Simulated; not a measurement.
# TmCl, BLYP: a self-consistent calculation at fixed positions

Program: an electronic-structure code (development build), plane waves with its own PAW datasets. The cell is a known structure type with other elements put in, at an estimated volume. It was generated, and needn't be a real material.

## Input

Lengths are in Å, energies in eV and positions fractional. Keys for the starting density, mixing and convergence are left out.

```yaml
crystal:
  lattice:
    - [0.0, 3.015465, 3.015465]
    - [3.015465, 0.0, 3.015465]
    - [3.015465, 3.015465, 0.0]
  atoms:
    - { symbol: Tm, position: [0.5, 0.5, 0.5] }
    - { symbol: Cl, position: [0.0, 0.0, 0.0] }
kpoints:
  mp_grid: { grid: [5, 5, 5], shift: [0.0, 0.0, 0.0] }
magnetization:
  spin_polarized: false
scf:
  occupations: { method: fermi_dirac }
  lower_state_search: "off"
hamiltonian:
  pseudopotentials: { kind: paw }
  xc: blyp
basis:
  ecutwfc: 420
```

## Result

- Free energy: -14021.7968 eV per cell, -7010.8984 eV per atom (its zero depends on the PAW datasets)
- Energy extrapolated to zero smearing: -14021.6537 eV per cell
- Valence electrons: 30
- k-points at the start of the run: 10
- Spin: not polarised

Electrons near each atom are the smooth valence density's integral over a sphere (radii in Å: Tm 1.40, Cl 1.28). The spheres may overlap, only waves up to 11 Å⁻¹ are summed, and the values aren't ionic charges.

| Atom | Electrons |
|---|---|
| Tm 1 | 20.92 |
| Cl 2 | 6.24 |

Long-wave Fourier components of the smooth valence density, as its integral over the cell times exp(-iG·r), in electrons:

| h k l | d, Å | Re | Im |
|---|---|---|---|
| 0 0 1 | 3.482 | -12.9 | 0.00 |
| 0 1 0 | 3.482 | -12.9 | 0.00 |
| 1 0 0 | 3.482 | -12.9 | 0.00 |
| 1 1 1 | 3.482 | -12.9 | 0.00 |
| 0 1 1 | 3.015 | 19.5 | 0.00 |
| 1 0 1 | 3.015 | 19.5 | 0.00 |
| 1 1 0 | 3.015 | 19.5 | 0.00 |
| 0 1 -1 | 2.132 | 14.2 | 0.00 |
| 1 0 -1 | 2.132 | 14.2 | 0.00 |
| 1 1 2 | 2.132 | 14.2 | 0.00 |
| 1 -1 0 | 2.132 | 14.2 | 0.00 |
| 1 2 1 | 2.132 | 14.2 | 0.00 |
| 2 1 1 | 2.132 | 14.2 | 0.00 |
| 0 1 2 | 1.818 | -9.73 | 0.00 |

This state isn't known to be the ground state.
